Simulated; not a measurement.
# Sn2As4Zn2Sb, PBE: a self-consistent calculation at fixed positions

Program: an electronic-structure code (development build), plane waves with its own PAW datasets. The cell is a crystal's, with a point defect. It was generated, and needn't be a real material.

## Input

Lengths are in Å, energies in eV and positions fractional. Keys for the starting density, mixing and convergence are left out.

```yaml
crystal:
  lattice:
    - [0.034158, 6.148072, -0.006349]
    - [6.107729, 0.034158, -0.017135]
    - [3.088078, 3.097464, -6.167444]
  atoms:
    - { symbol: Sn, position: [0.500981, 0.494656, 0.99203] }
    - { symbol: Sn, position: [0.265497, 0.739026, 0.4907] }
    - { symbol: As, position: [0.367839, 0.360946, 0.728662] }
    - { symbol: As, position: [0.655153, 0.155846, 0.256711] }
    - { symbol: As, position: [0.887502, 0.902134, 0.704827] }
    - { symbol: As, position: [0.123128, 0.603963, 0.271131] }
    - { symbol: Zn, position: [0.005086, 0.016177, 0.997115] }
    - { symbol: Zn, position: [0.737862, 0.230509, 0.521501] }
    - { symbol: Sb, position: [0.055304, 0.281696, 0.598615] }
kpoints:
  mp_grid: { grid: [4, 4, 3], shift: [0.5, 0.5, 0.5] }
magnetization:
  spin_polarized: false
scf:
  occupations: { method: fermi_dirac }
  lower_state_search: "off"
hamiltonian:
  pseudopotentials: { kind: paw }
  xc: pbe
basis:
  ecutwfc: 420
```

## Result

- Free energy: -44589.8392 eV per cell, -4954.4266 eV per atom (its zero depends on the PAW datasets)
- Energy extrapolated to zero smearing: -44589.7805 eV per cell
- Valence electrons: 127
- k-points at the start of the run: 24
- Spin: not polarised

Electrons near each atom are the smooth valence density's integral over a sphere (radii in Å: Sn 1.40, As 1.40, Zn 1.40, Sb 1.40). The spheres may overlap, only waves up to 11 Å⁻¹ are summed, and the values aren't ionic charges.

| Atom | Electrons |
|---|---|
| Sn 1 | 12.19 |
| Sn 2 | 12.40 |
| As 3 | 14.22 |
| As 4 | 14.00 |
| As 5 | 14.44 |
| As 6 | 14.32 |
| Zn 7 | 11.14 |
| Zn 8 | 11.66 |
| Sb 9 | 13.86 |

Long-wave Fourier components of the smooth valence density, as its integral over the cell times exp(-iG·r), in electrons:

| h k l | d, Å | Re | Im |
|---|---|---|---|
| 0 0 1 | 6.156 | -18.3 | 8.51 |
| 1 0 1 | 5.505 | -7.52 | 9.14 |
| 1 0 0 | 5.496 | 11.9 | -4.84 |
| 0 1 1 | 5.483 | 8.65 | 9.32 |
| 0 1 0 | 5.459 | -3.77 | -18.1 |
| 1 1 1 | 4.357 | 9.77 | -5.37 |
| 1 -1 0 | 4.309 | 1.79 | 15.6 |
| 1 1 2 | 3.566 | 28.2 | -39.3 |
| 1 1 0 | 3.547 | 35.1 | 35.1 |
| 1 -1 -1 | 3.534 | 37.5 | -54.4 |
| 1 -1 1 | 3.526 | 27.5 | 34.3 |
| 1 0 2 | 3.416 | 3.40 | -11.7 |
| 0 1 2 | 3.415 | -10.9 | -2.45 |
| 1 0 -1 | 3.410 | -10.9 | -1.85 |

This state isn't known to be the ground state.
